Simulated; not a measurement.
# Gd3Tl7Sb4, PBE: a self-consistent calculation at fixed positions

Program: an electronic-structure code (development build), plane waves with its own PAW datasets. The cell is a known structure type with other elements put in, then strained and with its atoms displaced. It was generated, and needn't be a real material.

## Input

Lengths are in Å, energies in eV and positions fractional. Keys for the starting density, mixing and convergence are left out.

```yaml
crystal:
  lattice:
    - [0.090033, 4.56152, -0.027349]
    - [8.713573, -2.107989, -0.086248]
    - [-2.339042, 2.283803, -8.801479]
  atoms:
    - { symbol: Gd, position: [0.670338, 0.686553, 0.322547] }
    - { symbol: Gd, position: [0.335259, 0.348587, 0.693801] }
    - { symbol: Gd, position: [0.006101, 0.994884, 0.001] }
    - { symbol: Tl, position: [0.508345, 0.317069, 0.265995] }
    - { symbol: Tl, position: [0.501948, 0.712236, 0.718979] }
    - { symbol: Tl, position: [0.348367, 0.988828, 0.363732] }
    - { symbol: Tl, position: [0.64266, 0.011912, 0.631482] }
    - { symbol: Tl, position: [0.212441, 0.43852, 0.096076] }
    - { symbol: Tl, position: [0.823474, 0.561881, 0.900102] }
    - { symbol: Tl, position: [0.029127, 0.508753, 0.497012] }
    - { symbol: Sb, position: [0.291847, 0.733478, 0.038547] }
    - { symbol: Sb, position: [0.675518, 0.273507, 0.937021] }
    - { symbol: Sb, position: [0.114899, 0.805667, 0.622693] }
    - { symbol: Sb, position: [0.894229, 0.167391, 0.395915] }
kpoints:
  mp_grid: { grid: [4, 2, 2], shift: [0.0, 0.0, 0.0] }
magnetization:
  spin_polarized: false
scf:
  occupations: { method: fermi_dirac }
  lower_state_search: "off"
hamiltonian:
  pseudopotentials: { kind: paw }
  xc: pbe
basis:
  ecutwfc: 420
```

## Result

- Free energy: -134018.3978 eV per cell, -9572.7427 eV per atom (its zero depends on the PAW datasets)
- Energy extrapolated to zero smearing: -134017.0432 eV per cell
- Valence electrons: 205
- k-points at the start of the run: 12
- Spin: not polarised

Electrons near each atom are the smooth valence density's integral over a sphere (radii in Å: Gd 1.40, Tl 1.40, Sb 1.40). The spheres may overlap, only waves up to 11 Å⁻¹ are summed, and the values aren't ionic charges.

| Atom | Electrons |
|---|---|
| Gd 1 | 15.87 |
| Gd 2 | 15.87 |
| Gd 3 | 15.81 |
| Tl 4 | 11.46 |
| Tl 5 | 11.64 |
| Tl 6 | 11.50 |
| Tl 7 | 11.52 |
| Tl 8 | 11.54 |
| Tl 9 | 11.59 |
| Tl 10 | 11.54 |
| Sb 11 | 13.28 |
| Sb 12 | 13.30 |
| Sb 13 | 13.47 |
| Sb 14 | 13.28 |

Long-wave Fourier components of the smooth valence density, as its integral over the cell times exp(-iG·r), in electrons:

| h k l | d, Å | Re | Im |
|---|---|---|---|
| 0 0 1 | 8.814 | -3.01 | 3.42 |
| 0 1 0 | 8.474 | -9.17 | 4.68 |
| 0 1 -1 | 7.057 | -2.77 | 0.45 |
| 0 1 1 | 5.462 | -15.4 | -4.63 |
| 0 0 2 | 4.407 | 11.9 | 2.95 |
| 0 1 -2 | 4.386 | -3.05 | 0.13 |
| 1 0 0 | 4.370 | -5.02 | -3.78 |
| 1 -1 1 | 4.306 | 6.10 | -12.0 |
| 0 2 -1 | 4.259 | 13.0 | 7.25 |
| 1 0 1 | 4.258 | 7.50 | -2.75 |
| 0 2 0 | 4.237 | -9.91 | 4.03 |
| 1 -1 0 | 4.158 | -0.66 | 0.75 |
| 1 1 0 | 3.658 | 15.7 | 6.45 |
| 1 0 -1 | 3.644 | 0.11 | -1.54 |

This state isn't known to be the ground state.
